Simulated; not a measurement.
# NbBeF6, a composed functional: a self-consistent calculation at fixed positions

Program: an electronic-structure code (development build), plane waves with its own PAW datasets. The cell is a known structure type with other elements put in, then strained and with its atoms displaced. It was generated, and needn't be a real material.

## Input

Lengths are in Å, energies in eV and positions fractional. Keys for the starting density, mixing and convergence are left out.

```yaml
crystal:
  lattice:
    - [0.167855, 5.37357, -0.053729]
    - [5.409512, 0.167855, 0.34575]
    - [2.524918, 2.811701, -4.165039]
  atoms:
    - { symbol: Nb, position: [0.00458, 0.991751, 0.005547] }
    - { symbol: Be, position: [0.501496, 0.501981, 0.992246] }
    - { symbol: F, position: [0.251638, 0.240898, 0.988548] }
    - { symbol: F, position: [0.251785, 0.767846, 0.98267] }
    - { symbol: F, position: [0.758719, 0.757239, 0.010785] }
    - { symbol: F, position: [0.753346, 0.241969, 0.997265] }
    - { symbol: F, position: [0.220353, 0.215858, 0.562435] }
    - { symbol: F, position: [0.790232, 0.778235, 0.43463] }
kpoints:
  mp_grid: { grid: [3, 2, 3], shift: [0, 0, 0] }
magnetization:
  spin_polarized: false
scf:
  occupations: { method: fermi_dirac }
hamiltonian:
  pseudopotentials: { kind: paw }
  xc:
    exchange: hjs_pbesol
    correlation: pbesol
    exx: { coeff: 0.194, omega: 0.195 }
basis:
  ecutwfc: 420
```

## Result

The hybrid ran on the mesh above. Its free energy and density were then corrected to a 4×4×4 mesh, by adding the change that a PBEsol run showed between the two meshes.

- Free energy: -9415.8957 eV per cell, -1176.9870 eV per atom (its zero depends on the PAW datasets)
- Valence electrons: 57
- k-points at the start of the run: 10
- Spin: not polarised

Electrons near each atom are the smooth valence density's integral over a sphere (radii in Å: Nb 1.40, Be 1.31, F 0.96). The spheres may overlap, only waves up to 11 Å⁻¹ are summed, and the values aren't ionic charges.

| Atom | Electrons |
|---|---|
| Nb 1 | 13.19 |
| Be 2 | 1.27 |
| F 3 | 6.79 |
| F 4 | 6.90 |
| F 5 | 6.80 |
| F 6 | 6.82 |
| F 7 | 6.77 |
| F 8 | 6.80 |

Long-wave Fourier components of the smooth valence density, as its integral over the cell times exp(-iG·r), in electrons:

| h k l | d, Å | Re | Im |
|---|---|---|---|
| 0 1 0 | 4.832 | 12.9 | 0.43 |
| 1 0 1 | 4.600 | 12.6 | -0.59 |
| 1 0 0 | 4.496 | 11.5 | -0.34 |
| 0 1 1 | 4.313 | 12.7 | 0.21 |
| 0 0 1 | 4.284 | 22.8 | 0.44 |
| 1 1 1 | 3.923 | 21.1 | 0.35 |
| 1 -1 0 | 3.679 | 20.5 | -1.92 |
| 1 1 0 | 3.005 | -3.22 | 0.09 |
| 1 -1 1 | 2.946 | -3.21 | -1.57 |
| 1 1 2 | 2.793 | -3.33 | 0.76 |
| 0 2 1 | 2.685 | -4.16 | 0.76 |
| 2 0 1 | 2.682 | -4.14 | -0.82 |
| 0 1 -1 | 2.664 | 1.04 | 0.35 |
| 1 -1 -1 | 2.659 | -3.47 | 0.37 |

This state isn't known to be the ground state.
